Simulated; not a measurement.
# Cl8Sn4, PBE: a self-consistent calculation at fixed positions

Program: an electronic-structure code (development build), plane waves with its own PAW datasets. The cell is a crystal's, with a point defect. It was generated, and needn't be a real material. It carries a charge of +2 e.

## Input

Lengths are in Å, energies in eV and positions fractional. Keys for the starting density, mixing and convergence are left out.

```yaml
crystal:
  lattice:
    - [7.857878, -0.108983, -0.166789]
    - [-0.128758, 9.195355, -0.176017]
    - [-0.094813, -0.084692, 4.341942]
  atoms:
    - { symbol: Cl, position: [0.022906, 0.843285, 0.244286] }
    - { symbol: Sn, position: [0.977459, 0.154325, 0.745546] }
    - { symbol: Cl, position: [0.515721, 0.653836, 0.236681] }
    - { symbol: Cl, position: [0.476689, 0.340302, 0.748273] }
    - { symbol: Cl, position: [0.646844, 0.076364, 0.245702] }
    - { symbol: Cl, position: [0.362696, 0.927571, 0.752263] }
    - { symbol: Cl, position: [0.143524, 0.425606, 0.257876] }
    - { symbol: Cl, position: [0.854709, 0.580861, 0.754771] }
    - { symbol: Sn, position: [0.224317, 0.076741, 0.248109] }
    - { symbol: Sn, position: [0.767567, 0.929717, 0.738931] }
    - { symbol: Sn, position: [0.728114, 0.428549, 0.247027] }
    - { symbol: Cl, position: [0.268861, 0.572257, 0.758172] }
kpoints:
  mp_grid: { grid: [3, 2, 4], shift: [0.5, 0.5, 0.5] }
magnetization:
  spin_polarized: false
scf:
  occupations: { method: fermi_dirac, width: 0.0173 }
  lower_state_search: "off"
hamiltonian:
  pseudopotentials: { kind: paw }
  xc: pbe
total_charge: 2
basis:
  ecutwfc: 420
```

## Result

- Free energy: -32746.2270 eV per cell, -2728.8522 eV per atom (its zero depends on the PAW datasets)
- Energy extrapolated to zero smearing: -32746.2155 eV per cell
- Valence electrons: 110
- k-points at the start of the run: 12
- Spin: not polarised

Electrons near each atom are the smooth valence density's integral over a sphere (radii in Å: Cl 1.28, Sn 1.40). The spheres may overlap, only waves up to 11 Å⁻¹ are summed, and the values aren't ionic charges.

| Atom | Electrons |
|---|---|
| Cl 1 | 6.08 |
| Sn 2 | 11.99 |
| Cl 3 | 5.98 |
| Cl 4 | 6.01 |
| Cl 5 | 6.12 |
| Cl 6 | 6.04 |
| Cl 7 | 5.93 |
| Cl 8 | 6.07 |
| Sn 9 | 11.89 |
| Sn 10 | 11.93 |
| Sn 11 | 11.82 |
| Cl 12 | 5.80 |

Long-wave Fourier components of the smooth valence density, as the integral over the cell of the density times exp(-iG·r), in electrons:

| h k l | d, Å | Re | Im |
|---|---|---|---|
| 0 1 0 | 9.187 | 9.32 | -8.40 |
| 1 0 0 | 7.850 | 6.83 | 7.06 |
| 1 -1 0 | 6.056 | 10.3 | 0.21 |
| 1 1 0 | 5.884 | 6.05 | -8.50 |
| 0 2 0 | 4.594 | 24.5 | -1.93 |
| 0 0 1 | 4.336 | 0.22 | -0.04 |
| 1 -2 0 | 4.016 | 10.3 | 9.58 |
| 0 1 -1 | 3.983 | 2.97 | -7.45 |
| 2 0 0 | 3.925 | -13.8 | -0.70 |
| 1 2 0 | 3.915 | -12.9 | -2.11 |
| 1 0 -1 | 3.868 | 5.24 | -5.44 |
| 0 1 1 | 3.863 | -4.66 | 8.44 |
| 1 0 1 | 3.727 | -6.56 | 4.42 |
| 2 -1 0 | 3.648 | 5.25 | 2.82 |

This state isn't known to be the ground state.
